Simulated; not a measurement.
# Pd3NiSr2, PBE +U: a self-consistent calculation at fixed positions

Program: an electronic-structure code (development build), plane waves with its own PAW datasets. The cell is a crystal's, with a point defect. It was generated, and needn't be a real material.

## Input

Lengths are in Å, energies in eV and positions fractional. Keys for the starting density, mixing and convergence are left out.

```yaml
crystal:
  lattice:
    - [0.074407, 3.75804, 3.99325]
    - [3.742934, 0.044939, 4.022718]
    - [3.736799, 3.781373, 0.051074]
  atoms:
    - { symbol: Pd, position: [0.623391, 0.599271, 0.602293], spin: 1, spin_axis: [-0.50035, -0.81677, -0.28731] }
    - { symbol: Pd, position: [0.141175, 0.63098, 0.641118], spin: 1, spin_axis: [0.06276, 0.89088, 0.44988] }
    - { symbol: Pd, position: [0.659067, 0.619176, 0.123559], spin: 1, spin_axis: [-0.54414, 0.62656, -0.55797] }
    - { symbol: Ni, position: [0.630679, 0.100069, 0.608685], spin: 2, spin_axis: [-0.27007, -0.85408, 0.44453] }
    - { symbol: Sr, position: [0.978883, 0.027521, 0.013488] }
    - { symbol: Sr, position: [0.267571, 0.285527, 0.188399] }
kpoints:
  mp_grid: { grid: [4, 4, 4], shift: [0.0, 0.0, 0.5] }
magnetization:
  noncollinear: true
  spin_orbit: false
scf:
  occupations: { method: fermi_dirac }
hamiltonian:
  pseudopotentials: { kind: paw }
  xc: pbe
  hubbard:
    projectors: all-electron-ortho-atomic
    sites: [{ species: Ni, l: d, u_eff: 3.11 }]
basis:
  ecutwfc: 420
```

## Result

- Free energy: -33847.0338 eV per cell, -5641.1723 eV per atom (its zero depends on the PAW datasets)
- Energy extrapolated to zero smearing: -33846.9925 eV per cell
- Valence electrons: 92
- k-points at the start of the run: 64
- Spin: spinor wavefunctions, with every site's spin moment under 0.01 μB

Electrons near each atom are the smooth valence density's integral over a sphere (radii in Å: Pd 1.40, Ni 1.38, Sr 1.40). The spheres may overlap, only waves up to 11 Å⁻¹ are summed, and the values aren't ionic charges.

| Atom | Electrons |
|---|---|
| Pd 1 | 17.51 |
| Pd 2 | 17.49 |
| Pd 3 | 17.51 |
| Ni 4 | 17.61 |
| Sr 5 | 8.20 |
| Sr 6 | 8.26 |

Eigenvalues of the Hubbard occupation matrices (spin and orbital together):

- Ni 4 3d: 0.90 0.90 0.91 0.91 0.92 0.92 0.94 0.94 0.95 0.95

Long-wave Fourier components of the smooth valence density, as its integral over the cell times exp(-iG·r), in electrons:

| h k l | d, Å | Re | Im |
|---|---|---|---|
| 1 1 1 | 4.460 | -20.0 | -10.6 |
| 0 1 0 | 4.387 | -14.7 | 12.3 |
| 0 0 1 | 4.383 | -13.6 | 13.1 |
| 1 0 0 | 4.343 | -13.9 | 17.0 |
| 1 1 0 | 3.982 | 0.33 | 3.30 |
| 1 0 1 | 3.747 | 8.77 | -3.17 |
| 0 1 1 | 3.702 | -2.43 | -0.66 |
| 1 2 1 | 2.740 | 7.30 | -16.1 |
| 2 1 1 | 2.736 | 10.6 | -1.60 |
| 0 1 -1 | 2.721 | 5.02 | -2.79 |
| 1 0 -1 | 2.683 | 9.71 | -1.87 |
| 1 1 2 | 2.658 | 9.59 | -1.51 |
| 1 -1 0 | 2.610 | 4.78 | 0.57 |
| 2 2 1 | 2.393 | 22.0 | -11.8 |

This state isn't known to be the ground state.
